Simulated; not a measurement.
# Mn2F4, r2SCAN: a self-consistent calculation at fixed positions

Program: an electronic-structure code (development build), plane waves with its own PAW datasets. The cell is a known structure type with other elements put in, at an estimated volume. It was generated, and needn't be a real material.

## Input

Lengths are in Å, energies in eV and positions fractional. Keys for the starting density, mixing and convergence are left out.

```yaml
crystal:
  lattice:
    - [5.09562975, 0.0, 0.0]
    - [0.0, 5.09562975, 0.0]
    - [0.0, 0.0, 3.34962076]
  atoms:
    - { symbol: Mn, position: [0.0, 0.0, 0.0], spin: 4.5 }
    - { symbol: Mn, position: [0.5, 0.5, 0.5], spin: -4.5 }
    - { symbol: F, position: [0.304, 0.304, 0.0] }
    - { symbol: F, position: [0.696, 0.696, 0.0] }
    - { symbol: F, position: [0.804, 0.196, 0.5] }
    - { symbol: F, position: [0.196, 0.804, 0.5] }
kpoints:
  mp_grid: { grid: [4, 4, 5], shift: [0.5, 0.5, 0.0] }
magnetization:
  spin_polarized: true
scf:
  occupations: { method: fermi_dirac, width: 0.0135 }
hamiltonian:
  pseudopotentials: { kind: paw }
  xc: r2scan
basis:
  ecutwfc: 500
```

## Result

- Free energy: -11052.5261 eV per cell, -1842.0877 eV per atom (its zero depends on the PAW datasets)
- Energy extrapolated to zero smearing: -11052.5261 eV per cell
- Valence electrons: 58
- k-points at the start of the run: 18
- Spin: collinear
- Total spin moment of the cell: about 0.0 μB

Electrons near each atom are the smooth valence density's integral over a sphere (radii in Å: Mn 1.40, F 0.96). The spheres may overlap, only waves up to 11 Å⁻¹ are summed, and the values aren't ionic charges. The spin moments are the program's own, from other spheres that don't overlap.

| Atom | Electrons | Spin moment, μB |
|---|---|---|
| Mn 1 | 13.81 | 4.33 |
| Mn 2 | 13.81 | -4.33 |
| F 3 | 6.73 | -0.03 |
| F 4 | 6.73 | -0.03 |
| F 5 | 6.73 | 0.03 |
| F 6 | 6.73 | 0.03 |

Long-wave Fourier components of the smooth valence density, as its integral over the cell times exp(-iG·r), in electrons:

| h k l | d, Å | Re | Im |
|---|---|---|---|
| 1 1 0 | 3.603 | 25.1 | 0.00 |
| 1 -1 0 | 3.603 | 25.1 | 0.00 |
| 0 1 1 | 2.799 | 12.7 | 0.00 |
| 0 1 -1 | 2.799 | 12.7 | 0.00 |
| 1 0 1 | 2.799 | 12.7 | 0.00 |
| 1 0 -1 | 2.799 | 12.7 | 0.00 |
| 0 2 0 | 2.548 | 3.21 | 0.00 |
| 2 0 0 | 2.548 | 3.21 | 0.00 |
| 1 1 1 | 2.453 | -17.3 | 0.00 |
| 1 1 -1 | 2.453 | -17.3 | 0.00 |
| 1 -1 1 | 2.453 | 17.3 | 0.00 |
| 1 -1 -1 | 2.453 | 17.3 | 0.00 |
| 1 2 0 | 2.279 | 10.8 | 0.00 |
| 1 -2 0 | 2.279 | -10.8 | 0.00 |

This state isn't known to be the ground state.
